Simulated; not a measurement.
# SiI2, a composed functional: a self-consistent calculation at fixed positions

Program: an electronic-structure code (development build), plane waves with its own PAW datasets. The cell is a known structure type with other elements put in, then strained and with its atoms displaced. It was generated, and needn't be a real material.

## Input

Lengths are in Å, energies in eV and positions fractional. Keys for the starting density, mixing and convergence are left out.

```yaml
crystal:
  lattice:
    - [2.001803, 3.58918, 0.009782]
    - [-2.086969, 3.63835, 0.013705]
    - [-0.006355, 0.021966, 6.869847]
  atoms:
    - { symbol: Si, position: [0.034112, 0.002986, 0.997695] }
    - { symbol: I, position: [0.363552, 0.356249, 0.257954] }
    - { symbol: I, position: [0.319382, 0.361736, 0.742184] }
kpoints:
  mp_grid: { grid: [3, 3, 2], shift: [0, 0, 0] }
magnetization:
  spin_polarized: false
scf:
  occupations: { method: fermi_dirac, width: 0.0379 }
hamiltonian:
  pseudopotentials: { kind: paw }
  xc: { exchange: pbesol, correlation: pbesol, exx: { coeff: 0.367 } }
basis:
  ecutwfc: 420
```

## Result

The hybrid ran on the mesh above. Its free energy and density were then corrected to a 5×5×3 mesh, by adding the change that a PBEsol run showed between the two meshes.

- Free energy: -15570.0466 eV per cell, -5190.0155 eV per atom (its zero depends on the PAW datasets)
- Valence electrons: 38
- k-points at the start of the run: 10
- Spin: not polarised

Electrons near each atom are the smooth valence density's integral over a sphere (radii in Å: Si 1.40, I 1.40). The spheres may overlap, only waves up to 11 Å⁻¹ are summed, and the values aren't ionic charges.

| Atom | Electrons |
|---|---|
| Si 1 | 2.68 |
| I 2 | 15.10 |
| I 3 | 15.10 |

Long-wave Fourier components of the smooth valence density, as its integral over the cell times exp(-iG·r), in electrons:

| h k l | d, Å | Re | Im |
|---|---|---|---|
| 0 0 1 | 6.870 | 1.46 | 0.03 |
| 1 1 0 | 3.613 | -5.65 | 21.7 |
| 0 1 0 | 3.595 | -13.3 | -18.1 |
| 1 0 0 | 3.522 | -11.0 | -19.3 |
| 0 0 2 | 3.435 | -21.1 | 0.06 |
| 1 1 1 | 3.206 | 2.19 | -3.64 |
| 0 1 1 | 3.191 | 1.52 | 0.45 |
| 1 1 -1 | 3.189 | 0.60 | 1.26 |
| 0 1 -1 | 3.179 | 1.96 | 0.98 |
| 1 0 1 | 3.136 | 3.15 | 3.03 |
| 1 0 -1 | 3.132 | -0.01 | -1.88 |
| 1 1 2 | 2.497 | 5.50 | -15.8 |
| 0 1 2 | 2.489 | 11.1 | 12.9 |
| 1 1 -2 | 2.482 | 5.59 | -16.0 |

This state isn't known to be the ground state.
